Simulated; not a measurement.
# Ge3Pt5, PBEsol: a self-consistent calculation at fixed positions

Program: an electronic-structure code (development build), plane waves with its own PAW datasets. The cell is a known structure type with other elements put in, at an estimated volume. It was generated, and needn't be a real material.

## Input

Lengths are in Å, energies in eV and positions fractional. Keys for the starting density, mixing and convergence are left out.

```yaml
crystal:
  lattice:
    - [3.999506, 3.705183, 0.0]
    - [3.999506, -3.705183, 0.0]
    - [0.0, 0.0, -3.932275]
  atoms:
    - { symbol: Ge, position: [0.25, 0.25, 0.5] }
    - { symbol: Ge, position: [0.75, 0.75, 0.5] }
    - { symbol: Pt, position: [0.5, 0.0, 0.0] }
    - { symbol: Pt, position: [0.0, 0.5, 0.0] }
    - { symbol: Pt, position: [0.5, 0.5, 0.0] }
    - { symbol: Ge, position: [0.0, 0.0, 0.0] }
    - { symbol: Pt, position: [0.225, 0.775, 0.5] }
    - { symbol: Pt, position: [0.775, 0.225, 0.5] }
kpoints:
  mp_grid: { grid: [4, 4, 5], shift: [0.0, 0.0, 0.5] }
magnetization:
  spin_polarized: false
scf:
  occupations: { method: cold, width: 0.0952 }
  lower_state_search: "off"
hamiltonian:
  pseudopotentials: { kind: paw }
  xc: pbesol
basis:
  ecutwfc: 420
```

## Result

- Free energy: -74680.5477 eV per cell, -9335.0685 eV per atom (its zero depends on the PAW datasets)
- Energy extrapolated to zero smearing: -74680.5445 eV per cell
- Valence electrons: 132
- k-points at the start of the run: 21
- Spin: not polarised

Electrons near each atom are the smooth valence density's integral over a sphere (radii in Å: Ge 1.40, Pt 1.40). The spheres may overlap, only waves up to 11 Å⁻¹ are summed, and the values aren't ionic charges.

| Atom | Electrons |
|---|---|
| Ge 1 | 13.13 |
| Ge 2 | 13.13 |
| Pt 3 | 17.22 |
| Pt 4 | 17.22 |
| Pt 5 | 17.07 |
| Ge 6 | 13.27 |
| Pt 7 | 17.25 |
| Pt 8 | 17.25 |

Long-wave Fourier components of the smooth valence density, as its integral over the cell times exp(-iG·r), in electrons:

| h k l | d, Å | Re | Im |
|---|---|---|---|
| 0 1 0 | 5.436 | 1.69 | 0.00 |
| 1 0 0 | 5.436 | 1.69 | 0.00 |
| 1 1 0 | 3.999 | 2.39 | 0.00 |
| 0 0 1 | 3.932 | 2.33 | 0.00 |
| 1 -1 0 | 3.705 | -4.96 | 0.00 |
| 0 1 1 | 3.186 | -5.11 | 0.00 |
| 0 1 -1 | 3.186 | -5.11 | 0.00 |
| 1 0 1 | 3.186 | -5.11 | 0.00 |
| 1 0 -1 | 3.186 | -5.11 | 0.00 |
| 1 1 1 | 2.804 | -2.73 | 0.00 |
| 1 1 -1 | 2.804 | -2.73 | 0.00 |
| 0 2 0 | 2.718 | 1.76 | 0.00 |
| 2 0 0 | 2.718 | 1.76 | 0.00 |
| 1 -1 1 | 2.697 | -0.21 | 0.00 |

This state isn't known to be the ground state.
